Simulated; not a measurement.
# BaTe, PBE: a self-consistent calculation at fixed positions

Program: an electronic-structure code (development build), plane waves with its own PAW datasets. The cell matches entry 1010423 of the Crystallography Open Database, at 0.998 times its volume per atom.

## Input

Lengths are in Å, energies in eV and positions fractional. Keys for the starting density, mixing and convergence are left out.

```yaml
crystal:
  lattice:
    - [0.0, 3.408206, 3.408206]
    - [3.408206, 0.0, 3.408206]
    - [3.408206, 3.408206, 0.0]
  atoms:
    - { symbol: Ba, position: [0.0, 0.0, 0.0] }
    - { symbol: Te, position: [0.5, 0.5, 0.5] }
kpoints:
  mp_grid: { grid: [5, 5, 5], shift: [0.0, 0.0, 0.0] }
magnetization:
  spin_polarized: false
scf:
  occupations: { method: methfessel_paxton, width: 0.0394 }
  lower_state_search: "off"
hamiltonian:
  pseudopotentials: { kind: paw }
  xc: pbe
basis:
  ecutwfc: 420
```

## Result

- Free energy: -12933.0370 eV per cell, -6466.5185 eV per atom (its zero depends on the PAW datasets)
- Energy extrapolated to zero smearing: -12933.0370 eV per cell
- Valence electrons: 26
- k-points at the start of the run: 10
- Spin: not polarised

Electrons near each atom are the smooth valence density's integral over a sphere (radii in Å: Ba 1.40, Te 1.40). The spheres may overlap, only waves up to 11 Å⁻¹ are summed, and the values aren't ionic charges.

| Atom | Electrons |
|---|---|
| Ba 1 | 7.38 |
| Te 2 | 14.25 |

Long-wave Fourier components of the smooth valence density, as its integral over the cell times exp(-iG·r), in electrons:

| h k l | d, Å | Re | Im |
|---|---|---|---|
| 0 1 0 | 3.936 | -6.50 | 0.00 |
| 1 0 0 | 3.936 | -6.50 | 0.00 |
| 1 1 1 | 3.936 | -6.50 | 0.00 |
| 0 0 1 | 3.936 | -6.50 | 0.00 |
| 0 1 1 | 3.408 | 14.7 | 0.00 |
| 1 0 1 | 3.408 | 14.7 | 0.00 |
| 1 1 0 | 3.408 | 14.7 | 0.00 |
| 1 1 2 | 2.410 | 9.53 | 0.00 |
| 1 2 1 | 2.410 | 9.53 | 0.00 |
| 1 -1 0 | 2.410 | 9.53 | 0.00 |
| 2 1 1 | 2.410 | 9.53 | 0.00 |
| 0 1 -1 | 2.410 | 9.53 | 0.00 |
| 1 0 -1 | 2.410 | 9.53 | 0.00 |
| 1 2 0 | 2.055 | -4.98 | 0.00 |

This state isn't known to be the ground state.
